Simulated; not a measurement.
# Cu2Te2V2, PBE with spin-orbit coupling: a self-consistent calculation at fixed positions

Program: an electronic-structure code (development build), plane waves with its own PAW datasets. The cell is a known structure type with other elements put in, at an estimated volume. It was generated, and needn't be a real material.

## Input

Lengths are in Å, energies in eV and positions fractional. Keys for the starting density, mixing and convergence are left out.

```yaml
crystal:
  lattice:
    - [3.725839, 0.0, 0.0]
    - [0.0, 3.725839, 0.0]
    - [0.0, 0.0, 8.366114]
  atoms:
    - { symbol: Cu, position: [0.0, 0.5, 0.244], spin: 1, spin_axis: [0.0, 0.0, 1.0] }
    - { symbol: Cu, position: [0.5, 0.0, 0.756], spin: -1, spin_axis: [0.0, 0.0, 1.0] }
    - { symbol: Te, position: [0.0, 0.5, 0.623] }
    - { symbol: Te, position: [0.5, 0.0, 0.377] }
    - { symbol: V, position: [0.0, 0.0, 0.0], spin: 2, spin_axis: [0.0, 0.0, 1.0] }
    - { symbol: V, position: [0.5, 0.5, 0.0], spin: -2, spin_axis: [0.0, 0.0, 1.0] }
kpoints:
  mp_grid: { grid: [5, 5, 2], shift: [0.5, 0.5, 0.5] }
magnetization:
  noncollinear: true
  spin_orbit: true
scf:
  occupations: { method: cold, width: 0.0275 }
hamiltonian:
  pseudopotentials: { kind: paw_fr }
  xc: pbe
basis:
  ecutwfc: 420
```

## Result

- Free energy: -33038.9695 eV per cell, -5506.4949 eV per atom (its zero depends on the PAW datasets)
- Energy extrapolated to zero smearing: -33038.9687 eV per cell
- Valence electrons: 96
- k-points at the start of the run: 13
- Spin: spinor wavefunctions
- Total spin moment of the cell: about (0.0, 0.0, 0.0) μB

Electrons near each atom are the smooth valence density's integral over a sphere (radii in Å: Cu 1.40, Te 1.40, V 1.40). The spheres may overlap, only waves up to 11 Å⁻¹ are summed, and the values aren't ionic charges. The spin moments are the program's own, under a smooth weight round each atom that overlaps its neighbours', so an atom can show some of a neighbour's spin and they needn't add up to the total.

| Atom | Electrons | Spin moment (x, y, z), μB |
|---|---|---|
| Cu 1 | 18.48 | 0.00, 0.00, 0.00 |
| Cu 2 | 18.48 | 0.00, 0.00, 0.00 |
| Te 3 | 14.00 | 0.00, 0.00, 0.00 |
| Te 4 | 14.00 | 0.00, 0.00, 0.00 |
| V 5 | 12.00 | 0.00, 0.00, 1.26 |
| V 6 | 12.00 | 0.00, 0.00, -1.26 |

Long-wave Fourier components of the smooth valence density, as its integral over the cell times exp(-iG·r), in electrons:

| h k l | d, Å | Re | Im |
|---|---|---|---|
| 0 0 1 | 8.366 | 4.60 | 0.00 |
| 0 0 2 | 4.183 | -11.9 | 0.00 |
| 0 1 1 | 3.404 | 0.00 | 16.2 |
| 0 1 -1 | 3.404 | 0.00 | -16.2 |
| 1 0 1 | 3.404 | 0.00 | -16.2 |
| 1 0 -1 | 3.404 | 0.00 | 16.2 |
| 0 0 3 | 2.789 | 24.6 | 0.00 |
| 0 1 2 | 2.782 | 0.00 | 19.7 |
| 0 1 -2 | 2.782 | 0.00 | -19.7 |
| 1 0 2 | 2.782 | 0.00 | -19.7 |
| 1 0 -2 | 2.782 | 0.00 | 19.7 |
| 1 1 0 | 2.635 | -28.9 | 0.00 |
| 1 -1 0 | 2.635 | -28.9 | 0.00 |
| 1 1 1 | 2.513 | 24.5 | 0.00 |

This state isn't known to be the ground state.
